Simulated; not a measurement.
# As2Cs2Ag2, PBE: a self-consistent calculation at fixed positions

Program: an electronic-structure code (development build), plane waves with its own PAW datasets. The cell is a known structure type with other elements put in, then strained and with its atoms displaced. It was generated, and needn't be a real material.

## Input

Lengths are in Å, energies in eV and positions fractional. Keys for the starting density, mixing and convergence are left out.

```yaml
crystal:
  lattice:
    - [4.550611, -0.013663, -0.066417]
    - [-2.287138, 4.073231, -0.011424]
    - [-0.123977, -0.096201, 8.795262]
  atoms:
    - { symbol: As, position: [0.307677, 0.671016, 0.253562] }
    - { symbol: As, position: [0.655624, 0.325127, 0.746099] }
    - { symbol: Cs, position: [0.977942, 0.959171, 0.99055] }
    - { symbol: Cs, position: [0.012564, 0.010949, 0.503252] }
    - { symbol: Ag, position: [0.275635, 0.594563, 0.753133] }
    - { symbol: Ag, position: [0.723968, 0.309436, 0.2545] }
kpoints:
  mp_grid: { grid: [5, 5, 2], shift: [0.0, 0.5, 0.5] }
magnetization:
  spin_polarized: false
scf:
  occupations: { method: fermi_dirac }
  lower_state_search: "off"
hamiltonian:
  pseudopotentials: { kind: paw }
  xc: pbe
basis:
  ecutwfc: 420
```

## Result

- Free energy: -36233.8768 eV per cell, -6038.9795 eV per atom (its zero depends on the PAW datasets)
- Energy extrapolated to zero smearing: -36233.7831 eV per cell
- Valence electrons: 86
- k-points at the start of the run: 25
- Spin: not polarised

Electrons near each atom are the smooth valence density's integral over a sphere (radii in Å: As 1.40, Cs 1.40, Ag 1.40). The spheres may overlap, only waves up to 11 Å⁻¹ are summed, and the values aren't ionic charges.

| Atom | Electrons |
|---|---|
| As 1 | 14.07 |
| As 2 | 14.05 |
| Cs 3 | 6.74 |
| Cs 4 | 6.75 |
| Ag 5 | 18.13 |
| Ag 6 | 18.16 |

Long-wave Fourier components of the smooth valence density, as its integral over the cell times exp(-iG·r), in electrons:

| h k l | d, Å | Re | Im |
|---|---|---|---|
| 0 0 1 | 8.791 | -0.84 | 0.62 |
| 0 0 2 | 4.396 | -45.1 | 1.83 |
| 0 1 0 | 4.066 | -19.6 | -4.83 |
| 1 -1 0 | 3.981 | -23.1 | 3.91 |
| 1 0 0 | 3.959 | -6.29 | -0.96 |
| 0 1 -1 | 3.721 | 1.31 | 8.03 |
| 0 1 1 | 3.659 | -1.25 | -4.15 |
| 1 0 -1 | 3.659 | -7.94 | 2.19 |
| 1 -1 -1 | 3.646 | 2.22 | -8.41 |
| 1 -1 1 | 3.607 | -1.22 | 8.50 |
| 1 0 1 | 3.563 | 8.28 | -1.73 |
| 0 1 -2 | 3.018 | 30.9 | 5.81 |
| 1 0 -2 | 2.996 | 18.5 | 1.10 |
| 1 -1 -2 | 2.972 | 34.0 | -3.52 |

This state isn't known to be the ground state.
